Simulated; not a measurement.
# O2S2La2N2, HSE06: a self-consistent calculation at fixed positions

Program: an electronic-structure code (development build), plane waves with its own PAW datasets. The cell is a known structure type with other elements put in, at an estimated volume. It was generated, and needn't be a real material.

## Input

Lengths are in Å, energies in eV and positions fractional. Keys for the starting density, mixing and convergence are left out.

```yaml
crystal:
  lattice:
    - [3.917989, 0.0, 0.0]
    - [0.0, 3.917989, 0.0]
    - [0.0, 0.0, 8.350627]
  atoms:
    - { symbol: O, position: [0.25, 0.75, 0.0] }
    - { symbol: O, position: [0.75, 0.25, 0.0] }
    - { symbol: S, position: [0.25, 0.25, 0.661] }
    - { symbol: S, position: [0.75, 0.75, 0.339] }
    - { symbol: La, position: [0.25, 0.25, 0.1478] }
    - { symbol: La, position: [0.75, 0.75, 0.8522] }
    - { symbol: "N", position: [0.25, 0.75, 0.5] }
    - { symbol: "N", position: [0.75, 0.25, 0.5] }
kpoints:
  mp_grid: { grid: [3, 3, 2], shift: [0, 0, 0] }
magnetization:
  spin_polarized: false
scf:
  occupations: { method: fermi_dirac }
hamiltonian:
  pseudopotentials: { kind: paw }
  xc: hse06
basis:
  ecutwfc: 420
```

## Result

The hybrid ran on the mesh above. Its free energy and density were then corrected to a 5×5×2 mesh, by adding the change that a PBE run showed between the two meshes.

- Free energy: -16213.6029 eV per cell, -2026.7004 eV per atom (its zero depends on the PAW datasets)
- Valence electrons: 56
- k-points at the start of the run: 6
- Spin: not polarised

Electrons near each atom are the smooth valence density's integral over a sphere (radii in Å: O 0.95, S 1.32, La 1.40, N 1.02). The spheres may overlap, only waves up to 11 Å⁻¹ are summed, and the values aren't ionic charges.

| Atom | Electrons |
|---|---|
| O 1 | 5.81 |
| O 2 | 5.81 |
| S 3 | 5.09 |
| S 4 | 5.09 |
| La 5 | 8.31 |
| La 6 | 8.31 |
| N 7 | 4.28 |
| N 8 | 4.28 |

Long-wave Fourier components of the smooth valence density, as its integral over the cell times exp(-iG·r), in electrons:

| h k l | d, Å | Re | Im |
|---|---|---|---|
| 0 0 1 | 8.351 | 7.71 | 0.00 |
| 0 0 2 | 4.175 | 11.8 | 0.00 |
| 0 1 1 | 3.547 | -2.67 | 0.00 |
| 0 1 -1 | 3.547 | 2.67 | 0.00 |
| 1 0 1 | 3.547 | -2.67 | 0.00 |
| 1 0 -1 | 3.547 | 2.67 | 0.00 |
| 0 1 2 | 2.857 | -11.3 | 0.00 |
| 0 1 -2 | 2.857 | 11.3 | 0.00 |
| 1 0 2 | 2.857 | -11.3 | 0.00 |
| 1 0 -2 | 2.857 | 11.3 | 0.00 |
| 0 0 3 | 2.784 | 0.55 | 0.00 |
| 1 1 0 | 2.770 | 3.53 | 0.00 |
| 1 -1 0 | 2.770 | -3.53 | 0.00 |
| 1 1 1 | 2.630 | 0.83 | 0.00 |

This state isn't known to be the ground state.
